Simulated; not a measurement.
# PbVO3, PBE: a self-consistent calculation at fixed positions

Program: an electronic-structure code (development build), plane waves with its own PAW datasets. The cell matches entry 4004043 of the Crystallography Open Database, at 0.977 times its volume per atom.

## Input

Lengths are in Å, energies in eV and positions fractional. Keys for the starting density, mixing and convergence are left out.

```yaml
crystal:
  lattice:
    - [3.778283, 0.0, 0.0]
    - [0.0, 3.778283, 0.0]
    - [0.0, 0.0, 4.662493]
  atoms:
    - { symbol: Pb, position: [0.0, 0.0, 0.0] }
    - { symbol: V, position: [0.5, 0.5, 0.5674] }
    - { symbol: O, position: [0.5, 0.5, 0.2102] }
    - { symbol: O, position: [0.5, 0.0, 0.6915] }
    - { symbol: O, position: [0.0, 0.5, 0.6915] }
kpoints:
  mp_grid: { grid: [5, 5, 4], shift: [0.0, 0.0, 0.0] }
magnetization:
  spin_polarized: false
scf:
  occupations: { method: fermi_dirac }
  lower_state_search: "off"
hamiltonian:
  pseudopotentials: { kind: paw }
  xc: pbe
basis:
  ecutwfc: 420
```

## Result

- Free energy: -16522.8791 eV per cell, -3304.5758 eV per atom (its zero depends on the PAW datasets)
- Energy extrapolated to zero smearing: -16522.8219 eV per cell
- Valence electrons: 45
- k-points at the start of the run: 18
- Spin: not polarised

Electrons near each atom are the smooth valence density's integral over a sphere (radii in Å: Pb 1.40, V 1.40, O 0.95). The spheres may overlap, only waves up to 11 Å⁻¹ are summed, and the values aren't ionic charges.

| Atom | Electrons |
|---|---|
| Pb 1 | 11.94 |
| V 2 | 13.50 |
| O 3 | 5.69 |
| O 4 | 5.71 |
| O 5 | 5.71 |

Long-wave Fourier components of the smooth valence density, as its integral over the cell times exp(-iG·r), in electrons:

| h k l | d, Å | Re | Im |
|---|---|---|---|
| 0 0 1 | 4.662 | -1.70 | 9.05 |
| 0 1 0 | 3.778 | -5.31 | 0.00 |
| 1 0 0 | 3.778 | -5.31 | 0.00 |
| 0 1 1 | 2.936 | 13.6 | 0.92 |
| 0 1 -1 | 2.936 | 13.6 | -0.92 |
| 1 0 1 | 2.936 | 13.6 | 0.92 |
| 1 0 -1 | 2.936 | 13.6 | -0.92 |
| 1 1 0 | 2.672 | 9.92 | 0.00 |
| 1 -1 0 | 2.672 | 9.92 | 0.00 |
| 0 0 2 | 2.331 | 1.34 | -11.8 |
| 1 1 1 | 2.318 | 2.85 | -7.62 |
| 1 1 -1 | 2.318 | 2.85 | 7.62 |
| 1 -1 1 | 2.318 | 2.85 | -7.62 |
| 1 -1 -1 | 2.318 | 2.85 | 7.62 |

This state isn't known to be the ground state.
